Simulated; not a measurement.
# Y2Al2B6, PBE: a self-consistent calculation at fixed positions

Program: an electronic-structure code (development build), plane waves with its own PAW datasets. The cell is a known structure type with other elements put in, then strained and with its atoms displaced. It was generated, and needn't be a real material.

## Input

Lengths are in Å, energies in eV and positions fractional. Keys for the starting density, mixing and convergence are left out.

```yaml
crystal:
  lattice:
    - [1.808842, 3.180743, 0.051455]
    - [-3.609435, -0.004768, -0.026327]
    - [0.082342, 0.138285, 11.505717]
  atoms:
    - { symbol: "Y", position: [0.997796, 0.0009, 0.997654] }
    - { symbol: "Y", position: [0.99171, 0.001388, 0.500456] }
    - { symbol: Al, position: [0.656344, 0.323167, 0.251852] }
    - { symbol: Al, position: [0.332029, 0.673379, 0.749885] }
    - { symbol: B, position: [0.009265, 0.014429, 0.246628] }
    - { symbol: B, position: [0.998871, 0.995915, 0.75091] }
    - { symbol: B, position: [0.673501, 0.340784, 0.086146] }
    - { symbol: B, position: [0.334647, 0.661325, 0.587147] }
    - { symbol: B, position: [0.674892, 0.335244, 0.411969] }
    - { symbol: B, position: [0.337772, 0.677582, 0.913248] }
kpoints:
  mp_grid: { grid: [6, 6, 2], shift: [0.5, 0.5, 0.0] }
magnetization:
  spin_polarized: false
scf:
  occupations: { method: fermi_dirac }
  lower_state_search: "off"
hamiltonian:
  pseudopotentials: { kind: paw }
  xc: pbe
basis:
  ecutwfc: 420
```

## Result

- Free energy: -9693.6565 eV per cell, -969.3656 eV per atom (its zero depends on the PAW datasets)
- Energy extrapolated to zero smearing: -9693.5740 eV per cell
- Valence electrons: 46
- k-points at the start of the run: 36
- Spin: not polarised

Electrons near each atom are the smooth valence density's integral over a sphere (radii in Å: Y 1.40, Al 1.40, B 1.15). The spheres may overlap, only waves up to 11 Å⁻¹ are summed, and the values aren't ionic charges.

| Atom | Electrons |
|---|---|
| Y 1 | 9.49 |
| Y 2 | 9.47 |
| Al 3 | 3.16 |
| Al 4 | 3.15 |
| B 5 | 2.63 |
| B 6 | 2.63 |
| B 7 | 2.78 |
| B 8 | 2.82 |
| B 9 | 2.83 |
| B 10 | 2.82 |

Long-wave Fourier components of the smooth valence density, as its integral over the cell times exp(-iG·r), in electrons:

| h k l | d, Å | Re | Im |
|---|---|---|---|
| 0 0 1 | 11.502 | 0.06 | 0.18 |
| 0 0 2 | 5.751 | 13.2 | 0.20 |
| 0 0 3 | 3.834 | -0.02 | 0.36 |
| 1 0 0 | 3.178 | 10.6 | 0.35 |
| 1 -1 0 | 3.142 | 10.3 | 0.48 |
| 0 1 0 | 3.135 | 10.4 | -0.11 |
| 1 0 1 | 3.082 | 3.62 | -0.16 |
| 1 -1 1 | 3.050 | -3.49 | -0.19 |
| 1 0 -1 | 3.044 | -3.45 | -0.27 |
| 0 1 -1 | 3.025 | 3.84 | -0.04 |
| 0 1 1 | 3.024 | -3.60 | 0.26 |
| 1 -1 -1 | 3.012 | 3.38 | -0.38 |
| 0 0 4 | 2.876 | 10.6 | 0.28 |
| 1 0 2 | 2.810 | 6.63 | 0.50 |

This state isn't known to be the ground state.
